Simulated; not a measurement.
# O8Th2Si2, r2SCAN: a self-consistent calculation at fixed positions

Program: an electronic-structure code (development build), plane waves with its own PAW datasets. The cell matches entry 4031204 of the Crystallography Open Database, at 1.021 times its volume per atom.

## Input

Lengths are in Å, energies in eV and positions fractional. Keys for the starting density, mixing and convergence are left out.

```yaml
crystal:
  lattice:
    - [-3.598502, 3.598502, 3.176126]
    - [3.598502, -3.598502, 3.176126]
    - [3.598502, 3.598502, -3.176126]
  atoms:
    - { symbol: O, position: [0.526, 0.357, 0.169] }
    - { symbol: O, position: [0.107, 0.438, 0.331] }
    - { symbol: O, position: [0.188, 0.357, 0.831] }
    - { symbol: O, position: [0.107, 0.776, 0.669] }
    - { symbol: O, position: [0.224, 0.893, 0.331] }
    - { symbol: O, position: [0.643, 0.474, 0.831] }
    - { symbol: O, position: [0.562, 0.893, 0.669] }
    - { symbol: O, position: [0.643, 0.812, 0.169] }
    - { symbol: Th, position: [0.0, 0.0, 0.0] }
    - { symbol: Th, position: [0.75, 0.25, 0.5] }
    - { symbol: Si, position: [0.5, 0.5, 0.0] }
    - { symbol: Si, position: [0.25, 0.75, 0.5] }
kpoints:
  mp_grid: { grid: [4, 4, 4], shift: [0.5, 0.5, 0.5] }
magnetization:
  spin_polarized: false
scf:
  occupations: { method: fermi_dirac, width: 0.0252 }
  lower_state_search: "off"
hamiltonian:
  pseudopotentials: { kind: paw }
  xc: r2scan
basis:
  ecutwfc: 500
```

## Result

- Free energy: -32335.0658 eV per cell, -2694.5888 eV per atom (its zero depends on the PAW datasets)
- Energy extrapolated to zero smearing: -32335.0658 eV per cell
- Valence electrons: 80
- k-points at the start of the run: 11
- Spin: not polarised

Electrons near each atom are the smooth valence density's integral over a sphere (radii in Å: O 0.95, Th 1.40, Si 1.40). The spheres may overlap, only waves up to 11 Å⁻¹ are summed, and the values aren't ionic charges.

| Atom | Electrons |
|---|---|
| O 1 | 5.95 |
| O 2 | 5.95 |
| O 3 | 5.95 |
| O 4 | 5.95 |
| O 5 | 5.95 |
| O 6 | 5.95 |
| O 7 | 5.95 |
| O 8 | 5.95 |
| Th 9 | 8.34 |
| Th 10 | 8.34 |
| Si 11 | 9.54 |
| Si 12 | 9.54 |

Long-wave Fourier components of the smooth valence density, as its integral over the cell times exp(-iG·r), in electrons:

| h k l | d, Å | Re | Im |
|---|---|---|---|
| 1 0 -1 | 4.763 | -0.88 | 0.88 |
| 0 1 0 | 4.763 | -0.88 | 0.88 |
| 0 1 -1 | 4.763 | -0.88 | -0.88 |
| 1 0 0 | 4.763 | -0.88 | -0.88 |
| 1 -1 -1 | 3.599 | 22.7 | 0.00 |
| 1 -1 1 | 3.599 | 22.7 | 0.00 |
| 0 1 1 | 2.871 | -4.15 | -4.15 |
| 0 1 -2 | 2.871 | -4.15 | 4.15 |
| 1 0 1 | 2.871 | -4.15 | 4.15 |
| 1 0 -2 | 2.871 | -4.15 | -4.15 |
| 1 -2 0 | 2.871 | -4.15 | 4.15 |
| 1 -2 1 | 2.871 | -4.15 | -4.15 |
| 2 -1 0 | 2.871 | -4.15 | 4.15 |
| 2 -1 -1 | 2.871 | -4.15 | -4.15 |

This state isn't known to be the ground state.
